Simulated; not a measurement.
# Cl16B16, r2SCAN: a self-consistent calculation at fixed positions

Program: an electronic-structure code (development build), plane waves with its own PAW datasets. The cell is a slab in vacuum. It was generated, and needn't be a real material.

## Input

Lengths are in Å, energies in eV and positions fractional. Keys for the starting density, mixing and convergence are left out.

```yaml
crystal:
  lattice:
    - [7.765892, 0.0, 0.0]
    - [-0.104539, -13.184844, 0.0]
    - [0.0, 0.0, 22.46644151]
  atoms:
    - { symbol: Cl, position: [0.011713, 0.825378, 0.40249545] }
    - { symbol: Cl, position: [0.00575, 0.140623, 0.54273877] }
    - { symbol: Cl, position: [0.228489, 0.57276, 0.39482806] }
    - { symbol: Cl, position: [0.217755, 0.901465, 0.53053231] }
    - { symbol: Cl, position: [0.996589, 0.339453, 0.37834207] }
    - { symbol: Cl, position: [0.988118, 0.65097, 0.52077856] }
    - { symbol: Cl, position: [0.770474, 0.567944, 0.39229152] }
    - { symbol: Cl, position: [0.781934, 0.906183, 0.54045992] }
    - { symbol: Cl, position: [0.508499, 0.85933, 0.40057425] }
    - { symbol: Cl, position: [0.48518, 0.180534, 0.54346465] }
    - { symbol: Cl, position: [0.734214, 0.114359, 0.4071581] }
    - { symbol: Cl, position: [0.718108, 0.427553, 0.54897675] }
    - { symbol: Cl, position: [0.496369, 0.352932, 0.41092845] }
    - { symbol: Cl, position: [0.483749, 0.656034, 0.55272289] }
    - { symbol: Cl, position: [0.253523, 0.101008, 0.40746795] }
    - { symbol: Cl, position: [0.288605, 0.429256, 0.54615892] }
    - { symbol: B, position: [0.996307, 0.930894, 0.38281657] }
    - { symbol: B, position: [0.997436, 0.268431, 0.51918336] }
    - { symbol: B, position: [0.391446, 0.636024, 0.4221886] }
    - { symbol: B, position: [0.376137, 0.964356, 0.56268092] }
    - { symbol: B, position: [0.014911, 0.34307, 0.45892225] }
    - { symbol: B, position: [0.005678, 0.654696, 0.60277697] }
    - { symbol: B, position: [0.597013, 0.633488, 0.41846357] }
    - { symbol: B, position: [0.606839, 0.95401, 0.55415726] }
    - { symbol: B, position: [0.49601, 0.75122, 0.42367203] }
    - { symbol: B, position: [0.509116, 0.071556, 0.56142041] }
    - { symbol: B, position: [0.889179, 0.044018, 0.38015584] }
    - { symbol: B, position: [0.897197, 0.370925, 0.52226385] }
    - { symbol: B, position: [0.491651, 0.677224, 0.48230379] }
    - { symbol: B, position: [0.492465, 0.987607, 0.62165793] }
    - { symbol: B, position: [0.104085, 0.053384, 0.38324999] }
    - { symbol: B, position: [0.108515, 0.373597, 0.52066307] }
kpoints:
  mp_grid: { grid: [3, 2, 1], shift: [0.5, 0.0, 0.0] }
magnetization:
  spin_polarized: false
scf:
  occupations: { method: gaussian, width: 0.0131 }
  lower_state_search: "off"
hamiltonian:
  pseudopotentials: { kind: paw }
  xc: r2scan
efield:
  axis: 3
  dipole_correction: true
basis:
  ecutwfc: 500
```

## Result

- Free energy: -19836.9895 eV per cell, -619.9059 eV per atom (its zero depends on the PAW datasets)
- Energy extrapolated to zero smearing: -19836.9873 eV per cell
- Valence electrons: 160
- k-points at the start of the run: 4
- Spin: not polarised

Electrons near each atom are the smooth valence density's integral over a sphere (radii in Å: Cl 1.28, B 1.15). The spheres may overlap, only waves up to 11 Å⁻¹ are summed, and the values aren't ionic charges.

| Atom | Electrons |
|---|---|
| Cl 1 | 6.61 |
| Cl 2 | 6.34 |
| Cl 3 | 6.45 |
| Cl 4 | 6.43 |
| Cl 5 | 6.26 |
| Cl 6 | 6.25 |
| Cl 7 | 6.36 |
| Cl 8 | 6.53 |
| Cl 9 | 6.58 |
| Cl 10 | 6.56 |
| Cl 11 | 6.41 |
| Cl 12 | 6.38 |
| Cl 13 | 6.09 |
| Cl 14 | 6.49 |
| Cl 15 | 6.64 |
| Cl 16 | 6.40 |
| B 17 | 3.78 |
| B 18 | 3.65 |
| B 19 | 3.86 |
| B 20 | 3.59 |
| B 21 | 3.34 |
| B 22 | 2.24 |
| B 23 | 3.52 |
| B 24 | 3.71 |
| B 25 | 4.02 |
| B 26 | 3.91 |
| B 27 | 3.43 |
| B 28 | 3.71 |
| B 29 | 3.84 |
| B 30 | 2.84 |
| B 31 | 3.97 |
| B 32 | 3.81 |

Long-wave Fourier components of the smooth valence density, as the integral over the cell of the density times exp(-iG·r), in electrons:

| h k l | d, Å | Re | Im |
|---|---|---|---|
| 0 0 1 | 22.466 | -139 | -21.8 |
| 0 1 0 | 13.185 | 2.47 | 1.41 |
| 0 1 1 | 11.371 | -0.44 | 0.74 |
| 0 1 -1 | 11.371 | -2.26 | -2.56 |
| 0 0 2 | 11.233 | 87.6 | 28.8 |
| 0 1 2 | 8.551 | -3.86 | -3.18 |
| 0 1 -2 | 8.551 | 1.14 | 2.33 |
| 1 0 0 | 7.766 | 0.41 | -1.70 |
| 0 0 3 | 7.489 | -27.5 | -15.1 |
| 1 0 1 | 7.340 | 0.82 | -4.31 |
| 1 0 -1 | 7.340 | 0.33 | 7.92 |
| 1 -1 0 | 6.715 | -1.86 | 8.44 |
| 1 1 0 | 6.668 | -0.72 | -8.71 |
| 0 2 0 | 6.592 | 8.56 | -1.31 |

This state isn't known to be the ground state.
